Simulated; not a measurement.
# Pa, PBE with spin-orbit coupling: a self-consistent calculation at fixed positions

Program: an electronic-structure code (development build), plane waves with its own PAW datasets. The cell is a known structure type with other elements put in, then strained and with its atoms displaced. It was generated, and needn't be a real material.

## Input

Lengths are in Å, energies in eV and positions fractional. Keys for the starting density, mixing and convergence are left out.

```yaml
crystal:
  lattice:
    - [-0.005165, 2.303728, 2.417104]
    - [2.371843, -0.074966, 2.486905]
    - [2.32095, 2.322636, -0.024073]
  atoms:
    - { symbol: Pa, position: [0.97174, 0.971673, 0.102645] }
kpoints:
  mp_grid: { grid: [7, 6, 7], shift: [0.5, 0.0, 0.5] }
magnetization:
  noncollinear: true
  spin_orbit: true
scf:
  occupations: { method: fermi_dirac }
hamiltonian:
  pseudopotentials: { kind: paw_fr }
  xc: pbe
basis:
  ecutwfc: 420
```

## Result

- Free energy: -13726.7033 eV per cell, -13726.7033 eV per atom (its zero depends on the PAW datasets)
- Energy extrapolated to zero smearing: -13726.6641 eV per cell
- Valence electrons: 13
- k-points at the start of the run: 148
- Spin: spinor wavefunctions, with every site's spin moment under 0.01 μB

Electrons near each atom are the smooth valence density's integral over a sphere (radii in Å: Pa 1.40). The spheres may overlap, only waves up to 11 Å⁻¹ are summed, and the values aren't ionic charges.

| Atom | Electrons |
|---|---|
| Pa 1 | 9.84 |

Long-wave Fourier components of the smooth valence density, as its integral over the cell times exp(-iG·r), in electrons:

| h k l | d, Å | Re | Im |
|---|---|---|---|
| 0 1 0 | 2.830 | 4.10 | 0.74 |
| 0 0 1 | 2.750 | 3.11 | -2.34 |
| 1 0 0 | 2.725 | 3.76 | 0.68 |
| 1 1 1 | 2.714 | 3.62 | -1.08 |
| 1 1 0 | 2.462 | 2.83 | 1.05 |
| 1 0 1 | 2.349 | 2.38 | -1.20 |
| 0 1 1 | 2.348 | 2.39 | -1.21 |
| 0 1 -1 | 1.733 | 0.63 | 0.68 |
| 1 2 1 | 1.715 | 0.87 | -0.10 |
| 1 0 -1 | 1.684 | 0.54 | 0.58 |
| 1 -1 0 | 1.680 | 0.79 | 0.00 |
| 2 1 1 | 1.668 | 0.75 | -0.08 |
| 1 1 2 | 1.642 | 0.41 | -0.55 |
| 1 2 0 | 1.499 | 0.22 | 0.13 |

This state isn't known to be the ground state.
